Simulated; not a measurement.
# Bi4La2Au2, LDA: a self-consistent calculation at fixed positions

Program: an electronic-structure code (development build), plane waves with its own PAW datasets. The cell is strained, with displaced atoms. It was generated, and needn't be a real material.

## Input

Lengths are in Å, energies in eV and positions fractional. Keys for the starting density, mixing and convergence are left out.

```yaml
crystal:
  lattice:
    - [4.637559, -0.018881, -0.021315]
    - [-0.018881, 4.593435, 0.056891]
    - [-0.04581, 0.122274, 9.612296]
  atoms:
    - { symbol: Bi, position: [0.259826, 0.249811, 0.831621] }
    - { symbol: Bi, position: [0.769027, 0.761842, 0.176867] }
    - { symbol: La, position: [0.752206, 0.756406, 0.763041] }
    - { symbol: La, position: [0.240936, 0.255992, 0.232471] }
    - { symbol: Bi, position: [0.743277, 0.249679, 0.481443] }
    - { symbol: Bi, position: [0.25242, 0.750365, 0.502678] }
    - { symbol: Au, position: [0.728378, 0.24993, 0.015029] }
    - { symbol: Au, position: [0.223259, 0.773386, 0.994331] }
kpoints:
  mp_grid: { grid: [4, 4, 2], shift: [0.5, 0.0, 0.5] }
magnetization:
  spin_polarized: false
scf:
  occupations: { method: fermi_dirac }
  lower_state_search: "off"
hamiltonian:
  pseudopotentials: { kind: paw }
  xc: lda
basis:
  ecutwfc: 420
```

## Result

- Free energy: -86230.7457 eV per cell, -10778.8432 eV per atom (its zero depends on the PAW datasets)
- Energy extrapolated to zero smearing: -86230.6980 eV per cell
- Valence electrons: 120
- k-points at the start of the run: 16
- Spin: not polarised

Electrons near each atom are the smooth valence density's integral over a sphere (radii in Å: Bi 1.40, La 1.40, Au 1.40). The spheres may overlap, only waves up to 11 Å⁻¹ are summed, and the values aren't ionic charges.

| Atom | Electrons |
|---|---|
| Bi 1 | 13.05 |
| Bi 2 | 13.06 |
| La 3 | 8.25 |
| La 4 | 8.30 |
| Bi 5 | 12.92 |
| Bi 6 | 12.92 |
| Au 7 | 18.02 |
| Au 8 | 18.03 |

Long-wave Fourier components of the smooth valence density, as its integral over the cell times exp(-iG·r), in electrons:

| h k l | d, Å | Re | Im |
|---|---|---|---|
| 0 0 1 | 9.610 | 23.1 | -2.77 |
| 0 0 2 | 4.805 | 26.5 | 0.71 |
| 1 0 0 | 4.637 | 0.98 | -0.02 |
| 0 1 0 | 4.592 | 3.14 | -0.23 |
| 1 0 -1 | 4.192 | -7.99 | 1.04 |
| 0 1 1 | 4.184 | 5.27 | -0.98 |
| 1 0 1 | 4.162 | 10.7 | -2.23 |
| 0 1 -1 | 4.104 | -0.46 | -0.71 |
| 0 1 2 | 3.362 | 13.2 | -0.82 |
| 1 0 -2 | 3.352 | -14.4 | -0.22 |
| 1 0 2 | 3.321 | 12.8 | -2.08 |
| 0 1 -2 | 3.279 | -9.97 | -0.19 |
| 1 -1 0 | 3.276 | -15.4 | -6.24 |
| 1 1 0 | 3.250 | 16.1 | 4.53 |

This state isn't known to be the ground state.
